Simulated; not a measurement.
# Ni2TbGa2, PBE: a self-consistent calculation at fixed positions

Program: an electronic-structure code (development build), plane waves with its own PAW datasets. The cell is a known structure type with other elements put in, then strained and with its atoms displaced. It was generated, and needn't be a real material.

## Input

Lengths are in Å, energies in eV and positions fractional. Keys for the starting density, mixing and convergence are left out.

```yaml
crystal:
  lattice:
    - [-0.115167, 3.894927, 0.038218]
    - [3.86102, -0.115167, 0.064447]
    - [1.795259, 1.843821, -4.58681]
  atoms:
    - { symbol: Ni, position: [0.729254, 0.257286, 0.52785] }
    - { symbol: Ni, position: [0.287765, 0.752361, 0.521855] }
    - { symbol: Tb, position: [0.030762, 0.000769, 0.992305] }
    - { symbol: Ga, position: [0.353492, 0.273715, 0.268457] }
    - { symbol: Ga, position: [0.599598, 0.634424, 0.780048] }
kpoints:
  mp_grid: { grid: [5, 5, 4], shift: [0.0, 0.0, 0.5] }
magnetization:
  spin_polarized: false
scf:
  occupations: { method: fermi_dirac }
  lower_state_search: "off"
hamiltonian:
  pseudopotentials: { kind: paw }
  xc: pbe
basis:
  ecutwfc: 420
```

## Result

- Free energy: -29184.2362 eV per cell, -5836.8472 eV per atom (its zero depends on the PAW datasets)
- Energy extrapolated to zero smearing: -29183.8221 eV per cell
- Valence electrons: 81
- k-points at the start of the run: 50
- Spin: not polarised

Electrons near each atom are the smooth valence density's integral over a sphere (radii in Å: Ni 1.38, Tb 1.40, Ga 1.40). The spheres may overlap, only waves up to 11 Å⁻¹ are summed, and the values aren't ionic charges.

| Atom | Electrons |
|---|---|
| Ni 1 | 18.09 |
| Ni 2 | 18.44 |
| Tb 3 | 17.09 |
| Ga 4 | 13.05 |
| Ga 5 | 12.98 |

Long-wave Fourier components of the smooth valence density, as its integral over the cell times exp(-iG·r), in electrons:

| h k l | d, Å | Re | Im |
|---|---|---|---|
| 0 0 1 | 4.635 | -15.5 | 5.56 |
| 1 0 0 | 3.614 | -6.57 | -4.40 |
| 0 1 0 | 3.603 | 4.71 | -2.47 |
| 1 0 1 | 3.559 | 3.34 | -2.87 |
| 0 1 1 | 3.516 | -4.03 | -2.12 |
| 1 -1 0 | 2.823 | 1.23 | -3.80 |
| 1 1 1 | 2.659 | 0.93 | 8.91 |
| 0 1 -1 | 2.452 | 22.5 | 5.58 |
| 1 0 -1 | 2.445 | 24.6 | 1.37 |
| 1 -1 1 | 2.422 | 28.0 | -4.10 |
| 1 -1 -1 | 2.401 | 38.6 | 0.97 |
| 1 0 2 | 2.395 | 16.5 | -1.31 |
| 0 1 2 | 2.372 | 13.8 | 1.21 |
| 1 1 0 | 2.346 | 27.6 | -5.98 |

This state isn't known to be the ground state.
